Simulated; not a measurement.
# K2TeCl6, HSE06: a self-consistent calculation at fixed positions

Program: an electronic-structure code (development build), plane waves with its own PAW datasets. The cell is a known structure type with other elements put in, at an estimated volume. It was generated, and needn't be a real material.

## Input

Lengths are in Å, energies in eV and positions fractional. Keys for the starting density, mixing and convergence are left out.

```yaml
crystal:
  lattice:
    - [0.0, 5.238748, 5.238748]
    - [5.238748, 0.0, 5.238748]
    - [5.238748, 5.238748, 0.0]
  atoms:
    - { symbol: K, position: [0.25, 0.25, 0.25] }
    - { symbol: K, position: [0.75, 0.75, 0.75] }
    - { symbol: Te, position: [0.0, 0.0, 0.0] }
    - { symbol: Cl, position: [0.7532, 0.2468, 0.2468] }
    - { symbol: Cl, position: [0.2468, 0.7532, 0.2468] }
    - { symbol: Cl, position: [0.2468, 0.7532, 0.7532] }
    - { symbol: Cl, position: [0.7532, 0.2468, 0.7532] }
    - { symbol: Cl, position: [0.2468, 0.2468, 0.7532] }
    - { symbol: Cl, position: [0.7532, 0.7532, 0.2468] }
kpoints:
  mp_grid: { grid: [2, 2, 2], shift: [0, 0, 0] }
magnetization:
  spin_polarized: false
scf:
  occupations: { method: fermi_dirac }
hamiltonian:
  pseudopotentials: { kind: paw }
  xc: hse06
basis:
  ecutwfc: 420
```

## Result

The hybrid ran on the mesh above. Its free energy and density were then corrected to a 3×3×3 mesh, by adding the change that a PBE run showed between the two meshes.

- Free energy: -16553.5697 eV per cell, -1839.2855 eV per atom (its zero depends on the PAW datasets)
- Valence electrons: 76
- k-points at the start of the run: 3
- Spin: not polarised

Electrons near each atom are the smooth valence density's integral over a sphere (radii in Å: K 1.40, Te 1.40, Cl 1.28). The spheres may overlap, only waves up to 11 Å⁻¹ are summed, and the values aren't ionic charges.

| Atom | Electrons |
|---|---|
| K 1 | 7.76 |
| K 2 | 7.76 |
| Te 3 | 13.71 |
| Cl 4 | 6.18 |
| Cl 5 | 6.18 |
| Cl 6 | 6.18 |
| Cl 7 | 6.18 |
| Cl 8 | 6.18 |
| Cl 9 | 6.18 |

Long-wave Fourier components of the smooth valence density, as its integral over the cell times exp(-iG·r), in electrons:

| h k l | d, Å | Re | Im |
|---|---|---|---|
| 0 0 1 | 6.049 | 14.1 | 0.00 |
| 0 1 0 | 6.049 | 14.1 | 0.00 |
| 1 0 0 | 6.049 | 14.1 | 0.00 |
| 1 1 1 | 6.049 | 14.1 | 0.00 |
| 0 1 1 | 5.239 | 9.99 | 0.00 |
| 1 0 1 | 5.239 | 9.99 | 0.00 |
| 1 1 0 | 5.239 | 9.99 | 0.00 |
| 0 1 -1 | 3.704 | 13.4 | 0.00 |
| 1 0 -1 | 3.704 | 13.4 | 0.00 |
| 1 1 2 | 3.704 | 13.4 | 0.00 |
| 1 2 1 | 3.704 | 13.4 | 0.00 |
| 1 -1 0 | 3.704 | 13.4 | 0.00 |
| 2 1 1 | 3.704 | 13.4 | 0.00 |
| 0 1 2 | 3.159 | 9.40 | 0.00 |

This state isn't known to be the ground state.
